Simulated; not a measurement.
# KCd4P4BO4, LDA: a self-consistent calculation at fixed positions

Program: an electronic-structure code (development build), plane waves with its own PAW datasets. The cell is a stack of two films. It was generated, and needn't be a real material.

## Input

Lengths are in Å, energies in eV and positions fractional. Keys for the starting density, mixing and convergence are left out.

```yaml
crystal:
  lattice:
    - [4.354518, 0.007697, 0.00049]
    - [-2.094758, -3.727935, -0.009064]
    - [0.001731, 0.036557, 15.411838]
  atoms:
    - { symbol: K, position: [0.076999, 0.200483, 0.072262] }
    - { symbol: Cd, position: [0.768724, 0.51058, 0.639421] }
    - { symbol: Cd, position: [0.755019, 0.516434, 0.243271] }
    - { symbol: Cd, position: [0.404942, 0.857643, 0.364575] }
    - { symbol: Cd, position: [0.041132, 0.190701, 0.514184] }
    - { symbol: P, position: [0.41851, 0.85983, 0.216214] }
    - { symbol: P, position: [0.090406, 0.206715, 0.662967] }
    - { symbol: P, position: [0.730929, 0.508906, 0.439225] }
    - { symbol: P, position: [0.517113, 0.560817, 0.942415] }
    - { symbol: B, position: [0.861868, 0.222384, 0.882589] }
    - { symbol: O, position: [0.777663, 0.917638, 0.951108] }
    - { symbol: O, position: [0.869102, 0.077653, 0.81174] }
    - { symbol: O, position: [0.628697, 0.344335, 0.879388] }
    - { symbol: O, position: [0.177179, 0.50346, 0.921693] }
kpoints:
  mp_grid: { grid: [5, 5, 2], shift: [0.5, 0.0, 0.5] }
magnetization:
  spin_polarized: false
scf:
  occupations: { method: cold, width: 0.0579 }
  lower_state_search: "off"
hamiltonian:
  pseudopotentials: { kind: paw }
  xc: lda
basis:
  ecutwfc: 420
```

## Result

- Free energy: -39240.3283 eV per cell, -2802.8806 eV per atom (its zero depends on the PAW datasets)
- Energy extrapolated to zero smearing: -39240.3265 eV per cell
- Valence electrons: 136
- k-points at the start of the run: 25
- Spin: not polarised

Electrons near each atom are the smooth valence density's integral over a sphere (radii in Å: K 1.40, Cd 1.40, P 1.39, B 1.15, O 0.95). The spheres may overlap, only waves up to 11 Å⁻¹ are summed, and the values aren't ionic charges.

| Atom | Electrons |
|---|---|
| K 1 | 8.01 |
| Cd 2 | 18.87 |
| Cd 3 | 18.88 |
| Cd 4 | 18.93 |
| Cd 5 | 18.93 |
| P 6 | 4.69 |
| P 7 | 4.55 |
| P 8 | 4.39 |
| P 9 | 9.82 |
| B 10 | 6.22 |
| O 11 | 6.15 |
| O 12 | 5.84 |
| O 13 | 6.04 |
| O 14 | 6.18 |

Long-wave Fourier components of the smooth valence density, as its integral over the cell times exp(-iG·r), in electrons:

| h k l | d, Å | Re | Im |
|---|---|---|---|
| 0 0 1 | 15.412 | -18.3 | -5.89 |
| 0 0 2 | 7.706 | 3.39 | 9.55 |
| 0 0 3 | 5.137 | 7.31 | 29.7 |
| 0 0 4 | 3.853 | -7.14 | 7.15 |
| 1 0 0 | 3.792 | 10.9 | 24.3 |
| 1 -1 0 | 3.726 | 1.36 | 0.69 |
| 0 1 0 | 3.724 | -14.5 | -10.3 |
| 1 0 -1 | 3.684 | 4.93 | -13.5 |
| 1 0 1 | 3.681 | -12.9 | 17.3 |
| 0 1 -1 | 3.624 | -18.4 | 3.70 |
| 1 -1 1 | 3.624 | -0.94 | 18.7 |
| 1 -1 -1 | 3.619 | 11.4 | -5.71 |
| 0 1 1 | 3.616 | 16.1 | -2.99 |
| 1 0 -2 | 3.406 | 4.91 | 1.60 |

This state isn't known to be the ground state.
